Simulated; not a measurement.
# B2Be4O6F2, r2SCAN: a self-consistent calculation at fixed positions

Program: an electronic-structure code (development build), plane waves with its own PAW datasets. The cell is strained, with displaced atoms. It was generated, and needn't be a real material.

## Input

Lengths are in Å, energies in eV and positions fractional. Keys for the starting density, mixing and convergence are left out.

```yaml
crystal:
  lattice:
    - [4.469581, -0.009937, 0.00559]
    - [-2.243397, 3.854642, 0.001036]
    - [-2.227192, 1.296476, 8.368991]
  atoms:
    - { symbol: B, position: [0.75466, 0.250729, 0.247587] }
    - { symbol: B, position: [0.255895, 0.754614, 0.75447] }
    - { symbol: Be, position: [0.435938, 0.563045, 0.315359] }
    - { symbol: Be, position: [0.062616, 0.937242, 0.190521] }
    - { symbol: Be, position: [0.560591, 0.447727, 0.690991] }
    - { symbol: Be, position: [0.937264, 0.057095, 0.812163] }
    - { symbol: O, position: [0.051926, 0.244748, 0.253463] }
    - { symbol: O, position: [0.757802, 0.566256, 0.245757] }
    - { symbol: O, position: [0.456033, 0.944262, 0.253565] }
    - { symbol: O, position: [0.951522, 0.759533, 0.74851] }
    - { symbol: O, position: [0.249539, 0.444726, 0.744333] }
    - { symbol: O, position: [0.560464, 0.060111, 0.749302] }
    - { symbol: F, position: [0.497598, 0.488583, 0.501015] }
    - { symbol: F, position: [0.994016, 0.004874, 1.4e-05] }
kpoints:
  mp_grid: { grid: [5, 5, 2], shift: [0.0, 0.5, 0.0] }
magnetization:
  spin_polarized: false
scf:
  occupations: { method: methfessel_paxton, width: 0.012 }
  lower_state_search: "off"
hamiltonian:
  pseudopotentials: { kind: paw }
  xc: r2scan
basis:
  ecutwfc: 500
```

## Result

- Free energy: -5737.9080 eV per cell, -409.8506 eV per atom (its zero depends on the PAW datasets)
- Energy extrapolated to zero smearing: -5737.9080 eV per cell
- Valence electrons: 64
- k-points at the start of the run: 26
- Spin: not polarised

Electrons near each atom are the smooth valence density's integral over a sphere (radii in Å: B 1.15, Be 1.31, O 0.95, F 0.96). The spheres may overlap, only waves up to 11 Å⁻¹ are summed, and the values aren't ionic charges.

| Atom | Electrons |
|---|---|
| B 1 | 5.57 |
| B 2 | 5.39 |
| Be 3 | 4.61 |
| Be 4 | 4.63 |
| Be 5 | 4.66 |
| Be 6 | 4.70 |
| O 7 | 6.07 |
| O 8 | 6.02 |
| O 9 | 6.05 |
| O 10 | 6.05 |
| O 11 | 6.03 |
| O 12 | 6.04 |
| F 13 | 6.85 |
| F 14 | 6.84 |

Long-wave Fourier components of the smooth valence density, as the integral over the cell of the density times exp(-iG·r), in electrons:

| h k l | d, Å | Re | Im |
|---|---|---|---|
| 0 0 1 | 8.370 | -0.32 | 0.05 |
| 0 0 2 | 4.185 | -25.2 | -0.31 |
| 1 -1 -1 | 3.827 | -0.36 | 0.35 |
| 1 0 0 | 3.815 | 0.31 | 0.53 |
| 0 1 0 | 3.804 | 0.60 | -0.36 |
| 1 -1 0 | 3.702 | 8.19 | 0.59 |
| 1 0 -1 | 3.684 | 7.38 | 0.88 |
| 0 1 1 | 3.683 | 8.26 | 0.35 |
| 1 -1 -2 | 3.294 | 17.0 | 0.05 |
| 1 0 1 | 3.292 | 17.6 | 0.48 |
| 0 1 -1 | 3.279 | 16.5 | 0.42 |
| 1 -1 1 | 3.069 | 0.35 | 0.34 |
| 0 1 2 | 3.058 | -0.43 | 0.00 |
| 1 0 -2 | 3.055 | -0.46 | -0.23 |

This state isn't known to be the ground state.
